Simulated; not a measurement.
# Pd2Ba2, BLYP: a self-consistent calculation at fixed positions

Program: an electronic-structure code (development build), plane waves with its own PAW datasets. The cell is a known structure type with other elements put in, at an estimated volume. It was generated, and needn't be a real material.

## Input

Lengths are in Å, energies in eV and positions fractional. Keys for the starting density, mixing and convergence are left out.

```yaml
crystal:
  lattice:
    - [2.53932, 4.398231, 0.0]
    - [-2.53932, 4.398231, 0.0]
    - [0.0, 0.0, 5.443194]
  atoms:
    - { symbol: Pd, position: [0.0, 0.0, 0.0] }
    - { symbol: Pd, position: [0.0, 0.0, 0.5] }
    - { symbol: Ba, position: [0.3333, 0.3334, 0.25] }
    - { symbol: Ba, position: [0.6666, 0.6667, 0.75] }
kpoints:
  mp_grid: { grid: [4, 4, 4], shift: [0.0, 0.0, 0.0] }
magnetization:
  spin_polarized: false
scf:
  occupations: { method: cold, width: 0.0137 }
  lower_state_search: "off"
hamiltonian:
  pseudopotentials: { kind: paw }
  xc: blyp
basis:
  ecutwfc: 420
```

## Result

- Free energy: -25914.5179 eV per cell, -6478.6295 eV per atom (its zero depends on the PAW datasets)
- Energy extrapolated to zero smearing: -25914.5179 eV per cell
- Valence electrons: 56
- k-points at the start of the run: 21
- Spin: not polarised

Electrons near each atom are the smooth valence density's integral over a sphere (radii in Å: Pd 1.40, Ba 1.40). The spheres may overlap, only waves up to 11 Å⁻¹ are summed, and the values aren't ionic charges.

| Atom | Electrons |
|---|---|
| Pd 1 | 17.33 |
| Pd 2 | 17.33 |
| Ba 3 | 7.41 |
| Ba 4 | 7.41 |

Long-wave Fourier components of the smooth valence density, as the integral over the cell of the density times exp(-iG·r), in electrons:

| h k l | d, Å | Re | Im |
|---|---|---|---|
| 0 1 0 | 4.398 | 23.7 | 0.00 |
| 1 0 0 | 4.398 | 23.7 | 0.00 |
| 1 1 0 | 4.398 | 23.7 | 0.00 |
| 0 1 1 | 3.421 | -7.41 | 0.00 |
| 0 1 -1 | 3.421 | 7.41 | 0.00 |
| 1 0 1 | 3.421 | -7.41 | 0.00 |
| 1 0 -1 | 3.421 | 7.41 | 0.00 |
| 1 1 1 | 3.421 | 7.41 | 0.00 |
| 1 1 -1 | 3.421 | -7.41 | 0.00 |
| 0 0 2 | 2.722 | 15.7 | 0.00 |
| 1 -1 0 | 2.539 | 24.6 | 0.00 |
| 1 2 0 | 2.539 | 24.6 | 0.00 |
| 2 1 0 | 2.539 | 24.6 | 0.00 |
| 0 1 2 | 2.314 | 19.9 | 0.00 |

This state isn't known to be the ground state.
